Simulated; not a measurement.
# Pt2Sb2, r2SCAN: a self-consistent calculation at fixed positions

Program: an electronic-structure code (development build), plane waves with its own PAW datasets. The cell is strained, with displaced atoms. It was generated, and needn't be a real material.

## Input

Lengths are in Å, energies in eV and positions fractional. Keys for the starting density, mixing and convergence are left out.

```yaml
crystal:
  lattice:
    - [2.06784, 3.602618, -0.027615]
    - [-2.035209, 3.583778, -0.046826]
    - [0.025506, -0.057061, 5.592495]
  atoms:
    - { symbol: Pt, position: [0.005414, 0.005343, 0.023671] }
    - { symbol: Pt, position: [0.979681, 0.987002, 0.513567] }
    - { symbol: Sb, position: [0.337589, 0.343737, 0.258095] }
    - { symbol: Sb, position: [0.656901, 0.675484, 0.736249] }
kpoints:
  mp_grid: { grid: [5, 5, 3], shift: [0.5, 0.5, 0.5] }
magnetization:
  spin_polarized: false
scf:
  occupations: { method: fermi_dirac }
  lower_state_search: "off"
hamiltonian:
  pseudopotentials: { kind: paw }
  xc: r2scan
basis:
  ecutwfc: 500
```

## Result

- Free energy: -38073.3666 eV per cell, -9518.3417 eV per atom (its zero depends on the PAW datasets)
- Energy extrapolated to zero smearing: -38073.3299 eV per cell
- Valence electrons: 66
- k-points at the start of the run: 38
- Spin: not polarised

Electrons near each atom are the smooth valence density's integral over a sphere (radii in Å: Pt 1.40, Sb 1.40). The spheres may overlap, only waves up to 11 Å⁻¹ are summed, and the values aren't ionic charges.

| Atom | Electrons |
|---|---|
| Pt 1 | 17.11 |
| Pt 2 | 17.23 |
| Sb 3 | 13.18 |
| Sb 4 | 13.15 |

Long-wave Fourier components of the smooth valence density, as its integral over the cell times exp(-iG·r), in electrons:

| h k l | d, Å | Re | Im |
|---|---|---|---|
| 0 0 1 | 5.591 | -1.81 | -1.00 |
| 1 1 0 | 3.592 | 15.6 | 2.17 |
| 1 0 0 | 3.577 | 14.1 | 0.99 |
| 0 1 0 | 3.549 | 14.8 | 1.22 |
| 1 1 -1 | 3.051 | -14.8 | -1.41 |
| 0 1 -1 | 3.021 | 16.0 | -1.80 |
| 1 0 -1 | 3.016 | 15.8 | -1.07 |
| 1 0 1 | 3.010 | -14.4 | -2.97 |
| 1 1 1 | 2.994 | 16.0 | -4.11 |
| 0 1 1 | 2.972 | -14.7 | -1.32 |
| 0 0 2 | 2.796 | 3.38 | -5.35 |
| 1 1 -2 | 2.229 | 22.1 | 3.99 |
| 0 1 -2 | 2.216 | 19.6 | 3.41 |
| 1 0 -2 | 2.205 | 19.8 | 4.08 |

This state isn't known to be the ground state.
